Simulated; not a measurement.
# P4Si2Mg2, a composed functional: a self-consistent calculation at fixed positions

Program: an electronic-structure code (development build), plane waves with its own PAW datasets. The cell is strained, with displaced atoms. It was generated, and needn't be a real material.

## Input

Lengths are in Å, energies in eV and positions fractional. Keys for the starting density, mixing and convergence are left out.

```yaml
crystal:
  lattice:
    - [-0.079485, 5.739243, 0.096797]
    - [5.762852, -0.079485, -0.123923]
    - [2.950893, 2.744575, -5.094301]
  atoms:
    - { symbol: P, position: [0.650349, 0.175571, 0.232914] }
    - { symbol: P, position: [0.86854, 0.946977, 0.752327] }
    - { symbol: P, position: [0.066504, 0.603113, 0.25768] }
    - { symbol: P, position: [0.343626, 0.333236, 0.788458] }
    - { symbol: Si, position: [0.979613, 0.984656, 0.986078] }
    - { symbol: Si, position: [0.690648, 0.210326, 0.497815] }
    - { symbol: Mg, position: [0.22077, 0.771354, 0.530048] }
    - { symbol: Mg, position: [0.455898, 0.522284, 0.0185] }
kpoints:
  mp_grid: { grid: [4, 4, 4], shift: [0.0, 0.0, 0.0] }
magnetization:
  spin_polarized: false
scf:
  occupations: { method: tetrahedron }
  lower_state_search: "off"
hamiltonian:
  pseudopotentials: { kind: paw }
  xc: { exchange: r2scan, correlation: pbe }
basis:
  ecutwfc: 500
```

## Result

- Free energy: -8169.7373 eV per cell, -1021.2172 eV per atom (its zero depends on the PAW datasets)
- Valence electrons: 48
- k-points at the start of the run: 36
- Spin: not polarised

Electrons near each atom are the smooth valence density's integral over a sphere (radii in Å: P 1.39, Si 1.40, Mg 1.40). The spheres may overlap, only waves up to 11 Å⁻¹ are summed, and the values aren't ionic charges.

| Atom | Electrons |
|---|---|
| P 1 | 4.96 |
| P 2 | 5.03 |
| P 3 | 4.64 |
| P 4 | 4.62 |
| Si 5 | 3.75 |
| Si 6 | 3.78 |
| Mg 7 | 8.90 |
| Mg 8 | 9.16 |

Long-wave Fourier components of the smooth valence density, as its integral over the cell times exp(-iG·r), in electrons:

| h k l | d, Å | Re | Im |
|---|---|---|---|
| 0 1 1 | 5.101 | -8.37 | -1.35 |
| 0 0 1 | 5.075 | 1.22 | 0.64 |
| 1 0 0 | 5.065 | -3.47 | -7.00 |
| 1 0 1 | 4.925 | -4.19 | 4.45 |
| 0 1 0 | 4.919 | -3.99 | 4.52 |
| 1 -1 0 | 4.118 | -0.51 | 0.56 |
| 1 1 1 | 4.010 | 0.15 | 1.54 |
| 1 -1 -1 | 3.285 | 17.5 | -1.25 |
| 1 1 2 | 3.157 | 15.2 | -9.69 |
| 1 1 0 | 3.137 | 16.2 | 9.60 |
| 1 -1 1 | 3.117 | 15.0 | 11.1 |
| 0 1 2 | 2.972 | -1.99 | 8.91 |
| 1 0 -1 | 2.957 | -9.04 | 3.03 |
| 0 2 1 | 2.879 | 8.57 | -3.66 |

This state isn't known to be the ground state.
